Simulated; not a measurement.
# V2O4, PBE +U: a self-consistent calculation at fixed positions

Program: an electronic-structure code (development build), plane waves with its own PAW datasets. The cell is a known structure type with other elements put in, at an estimated volume. It was generated, and needn't be a real material.

## Input

Lengths are in Å, energies in eV and positions fractional. Keys for the starting density, mixing and convergence are left out.

```yaml
crystal:
  lattice:
    - [4.60633106, 0.0, 0.0]
    - [0.0, 4.60633106, 0.0]
    - [0.0, 0.0, 3.02797944]
  atoms:
    - { symbol: V, position: [0.0, 0.0, 0.0], spin: 1.0 }
    - { symbol: V, position: [0.5, 0.5, 0.5], spin: 1.0 }
    - { symbol: O, position: [0.304, 0.304, 0.0] }
    - { symbol: O, position: [0.696, 0.696, 0.0] }
    - { symbol: O, position: [0.804, 0.196, 0.5] }
    - { symbol: O, position: [0.196, 0.804, 0.5] }
kpoints:
  mp_grid: { grid: [4, 4, 6], shift: [0.0, 0.0, 0.5] }
magnetization:
  spin_polarized: true
scf:
  occupations: { method: fermi_dirac, width: 0.0129 }
hamiltonian:
  pseudopotentials: { kind: paw }
  xc: pbe
  hubbard:
    projectors: all-electron-ortho-atomic
    sites: [{ species: V, l: d, u_eff: 4.09 }]
basis:
  ecutwfc: 420
```

## Result

- Free energy: -8091.5574 eV per cell, -1348.5929 eV per atom (its zero depends on the PAW datasets)
- Energy extrapolated to zero smearing: -8091.5574 eV per cell
- Valence electrons: 50
- k-points at the start of the run: 18
- Spin: collinear
- Total spin moment of the cell: about 2.0 μB

Electrons near each atom are the smooth valence density's integral over a sphere (radii in Å: V 1.40, O 0.95). The spheres may overlap, only waves up to 11 Å⁻¹ are summed, and the values aren't ionic charges. The spin moments are the program's own, from other spheres that don't overlap.

| Atom | Electrons | Spin moment, μB |
|---|---|---|
| V 1 | 12.78 | 0.92 |
| V 2 | 12.78 | 0.92 |
| O 3 | 5.72 | -0.07 |
| O 4 | 5.72 | -0.07 |
| O 5 | 5.72 | -0.07 |
| O 6 | 5.72 | -0.07 |

Long-wave Fourier components of the smooth valence density, as its integral over the cell times exp(-iG·r), in electrons:

| h k l | d, Å | Re | Im |
|---|---|---|---|
| 1 1 0 | 3.257 | 19.1 | 0.00 |
| 1 -1 0 | 3.257 | 19.1 | 0.00 |
| 0 1 1 | 2.530 | 8.92 | 0.00 |
| 0 1 -1 | 2.530 | 8.92 | 0.00 |
| 1 0 1 | 2.530 | 8.92 | 0.00 |
| 1 0 -1 | 2.530 | 8.92 | 0.00 |
| 0 2 0 | 2.303 | 1.98 | 0.00 |
| 2 0 0 | 2.303 | 1.98 | 0.00 |
| 1 1 1 | 2.218 | -12.2 | 0.00 |
| 1 1 -1 | 2.218 | -12.2 | 0.00 |
| 1 -1 1 | 2.218 | 12.2 | 0.00 |
| 1 -1 -1 | 2.218 | 12.2 | 0.00 |
| 1 2 0 | 2.060 | 7.64 | 0.00 |
| 1 -2 0 | 2.060 | -7.64 | 0.00 |

This state isn't known to be the ground state.
